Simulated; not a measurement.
# PbAuGd, PBE: a self-consistent calculation at fixed positions

Program: an electronic-structure code (development build), plane waves with its own PAW datasets. The cell is a known structure type with other elements put in, then strained and with its atoms displaced. It was generated, and needn't be a real material.

## Input

Lengths are in Å, energies in eV and positions fractional. Keys for the starting density, mixing and convergence are left out.

```yaml
crystal:
  lattice:
    - [0.209471, 3.496947, 3.572533]
    - [3.436829, 0.153729, 3.628275]
    - [3.473002, 3.588862, 0.117556]
  atoms:
    - { symbol: Pb, position: [0.055683, 0.976407, 0.992726] }
    - { symbol: Au, position: [0.268678, 0.243915, 0.254761] }
    - { symbol: Gd, position: [0.511452, 0.474704, 0.519912] }
kpoints:
  mp_grid: { grid: [5, 5, 5], shift: [0.0, 0.0, 0.5] }
magnetization:
  spin_polarized: false
scf:
  occupations: { method: fermi_dirac }
  lower_state_search: "off"
hamiltonian:
  pseudopotentials: { kind: paw }
  xc: pbe
basis:
  ecutwfc: 420
```

## Result

- Free energy: -34382.7935 eV per cell, -11460.9312 eV per atom (its zero depends on the PAW datasets)
- Energy extrapolated to zero smearing: -34382.3523 eV per cell
- Valence electrons: 51
- k-points at the start of the run: 63
- Spin: not polarised

Electrons near each atom are the smooth valence density's integral over a sphere (radii in Å: Pb 1.40, Au 1.40, Gd 1.40). The spheres may overlap, only waves up to 11 Å⁻¹ are summed, and the values aren't ionic charges.

| Atom | Electrons |
|---|---|
| Pb 1 | 12.10 |
| Au 2 | 17.94 |
| Gd 3 | 15.84 |

Long-wave Fourier components of the smooth valence density, as its integral over the cell times exp(-iG·r), in electrons:

| h k l | d, Å | Re | Im |
|---|---|---|---|
| 1 1 1 | 4.171 | -1.80 | 13.6 |
| 0 0 1 | 3.988 | -3.59 | -12.3 |
| 0 1 0 | 3.926 | -2.65 | -14.8 |
| 1 0 0 | 3.839 | -5.41 | -16.2 |
| 1 1 0 | 3.538 | 7.16 | 0.32 |
| 1 0 1 | 3.459 | 6.71 | -2.96 |
| 0 1 1 | 3.341 | 6.79 | 1.87 |
| 1 1 2 | 2.494 | 24.2 | -3.41 |
| 2 1 1 | 2.492 | 23.4 | -6.00 |
| 1 2 1 | 2.491 | 24.3 | 0.35 |
| 0 1 -1 | 2.455 | 23.6 | 3.67 |
| 1 0 -1 | 2.371 | 22.5 | -2.48 |
| 1 -1 0 | 2.322 | 21.4 | -5.79 |
| 2 2 1 | 2.172 | -4.43 | -9.86 |

This state isn't known to be the ground state.
